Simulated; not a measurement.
# Zr2C2, a composed functional: a self-consistent calculation at fixed positions

Program: an electronic-structure code (development build), plane waves with its own PAW datasets. The cell is strained, with displaced atoms. It was generated, and needn't be a real material.

## Input

Lengths are in Å, energies in eV and positions fractional. Keys for the starting density, mixing and convergence are left out.

```yaml
crystal:
  lattice:
    - [-2.326675, 0.004125, 2.32812]
    - [2.345503, 0.001042, 2.346948]
    - [-0.003083, 4.695582, 0.005166]
  atoms:
    - { symbol: Zr, position: [0.012459, 0.005387, 0.995204] }
    - { symbol: Zr, position: [0.514656, 0.489509, 0.508438] }
    - { symbol: C, position: [0.01462, 0.998603, 0.499815] }
    - { symbol: C, position: [0.505342, 0.49499, 0.997114] }
kpoints:
  mp_grid: { grid: [6, 5, 4], shift: [0.5, 0.5, 0.0] }
magnetization:
  spin_polarized: false
scf:
  occupations: { method: fermi_dirac }
  lower_state_search: "off"
hamiltonian:
  pseudopotentials: { kind: paw }
  xc: { exchange: { slater: 0.14, rpw86: 0.86 }, correlation: lyp }
basis:
  ecutwfc: 420
```

## Result

- Free energy: -8897.3079 eV per cell, -2224.3270 eV per atom (its zero depends on the PAW datasets)
- Energy extrapolated to zero smearing: -8897.2978 eV per cell
- Valence electrons: 32
- k-points at the start of the run: 60
- Spin: not polarised

Electrons near each atom are the smooth valence density's integral over a sphere (radii in Å: Zr 1.40, C 1.06). The spheres may overlap, only waves up to 11 Å⁻¹ are summed, and the values aren't ionic charges.

| Atom | Electrons |
|---|---|
| Zr 1 | 10.30 |
| Zr 2 | 10.31 |
| C 3 | 3.91 |
| C 4 | 3.91 |

Long-wave Fourier components of the smooth valence density, as its integral over the cell times exp(-iG·r), in electrons:

| h k l | d, Å | Re | Im |
|---|---|---|---|
| 0 0 1 | 4.696 | 0.01 | 0.79 |
| 0 1 0 | 3.318 | 0.01 | -0.73 |
| 1 0 0 | 3.291 | 0.00 | -0.07 |
| 0 1 1 | 2.711 | 6.05 | -0.09 |
| 0 1 -1 | 2.709 | 5.99 | 0.24 |
| 1 0 1 | 2.698 | 5.96 | -0.77 |
| 1 0 -1 | 2.692 | 5.97 | -0.45 |
| 0 0 2 | 2.348 | 12.1 | -0.12 |
| 1 1 0 | 2.337 | 11.9 | -0.73 |
| 1 -1 0 | 2.336 | 11.9 | -1.14 |
| 1 1 1 | 2.094 | 0.01 | 0.15 |
| 1 -1 1 | 2.093 | 0.08 | 0.74 |
| 1 1 -1 | 2.091 | -0.03 | -0.48 |
| 1 -1 -1 | 2.090 | 0.01 | 0.11 |

This state isn't known to be the ground state.
